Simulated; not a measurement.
# CdH6TeBa2, r2SCAN: a self-consistent calculation at fixed positions

Program: an electronic-structure code (development build), plane waves with its own PAW datasets. The cell is a known structure type with other elements put in, then strained and with its atoms displaced. It was generated, and needn't be a real material.

## Input

Lengths are in Å, energies in eV and positions fractional. Keys for the starting density, mixing and convergence are left out.

```yaml
crystal:
  lattice:
    - [0.163084, 5.733454, 0.106102]
    - [5.561512, 0.163084, 0.083873]
    - [2.797464, 2.866252, -4.370917]
  atoms:
    - { symbol: Cd, position: [0.020458, 0.017619, 0.991125] }
    - { symbol: H, position: [0.253464, 0.287597, 0.987026] }
    - { symbol: H, position: [0.263093, 0.768957, 0.997446] }
    - { symbol: H, position: [0.763041, 0.749234, 0.983883] }
    - { symbol: H, position: [0.741685, 0.237775, 0.982385] }
    - { symbol: Te, position: [0.491959, 0.469725, 0.009963] }
    - { symbol: H, position: [0.279184, 0.273487, 0.426682] }
    - { symbol: H, position: [0.713583, 0.745281, 0.548456] }
    - { symbol: Ba, position: [0.774289, 0.250843, 0.489787] }
    - { symbol: Ba, position: [0.236652, 0.763681, 0.500539] }
kpoints:
  mp_grid: { grid: [4, 4, 4], shift: [0.5, 0.5, 0.0] }
magnetization:
  spin_polarized: false
scf:
  occupations: { method: fermi_dirac }
  lower_state_search: "off"
hamiltonian:
  pseudopotentials: { kind: paw }
  xc: r2scan
basis:
  ecutwfc: 500
```

## Result

- Free energy: -27285.9191 eV per cell, -2728.5919 eV per atom (its zero depends on the PAW datasets)
- Energy extrapolated to zero smearing: -27285.8750 eV per cell
- Valence electrons: 62
- k-points at the start of the run: 32
- Spin: not polarised

Electrons near each atom are the smooth valence density's integral over a sphere (radii in Å: Cd 1.40, H 0.66, Te 1.40, Ba 1.40). The spheres may overlap, only waves up to 11 Å⁻¹ are summed, and the values aren't ionic charges.

| Atom | Electrons |
|---|---|
| Cd 1 | 18.96 |
| H 2 | 0.66 |
| H 3 | 0.65 |
| H 4 | 0.62 |
| H 5 | 0.66 |
| Te 6 | 14.41 |
| H 7 | 0.66 |
| H 8 | 0.63 |
| Ba 9 | 7.41 |
| Ba 10 | 7.41 |

Long-wave Fourier components of the smooth valence density, as its integral over the cell times exp(-iG·r), in electrons:

| h k l | d, Å | Re | Im |
|---|---|---|---|
| 1 0 0 | 4.898 | 5.33 | -2.87 |
| 0 1 0 | 4.775 | 4.82 | -4.23 |
| 1 0 1 | 4.742 | 2.80 | -1.10 |
| 0 1 1 | 4.657 | 3.02 | -2.47 |
| 0 0 1 | 4.462 | 18.9 | -0.02 |
| 1 1 1 | 4.104 | 18.3 | -0.09 |
| 1 -1 0 | 3.877 | 18.7 | -1.71 |
| 1 1 0 | 3.093 | 28.4 | -1.35 |
| 1 1 2 | 2.953 | 27.6 | -0.83 |
| 1 -1 -1 | 2.933 | 27.6 | -1.78 |
| 1 -1 1 | 2.920 | 27.2 | -1.17 |
| 2 0 1 | 2.862 | 26.6 | -2.33 |
| 0 2 1 | 2.776 | 25.4 | 0.35 |
| 1 0 -1 | 2.679 | 3.64 | -3.22 |

This state isn't known to be the ground state.
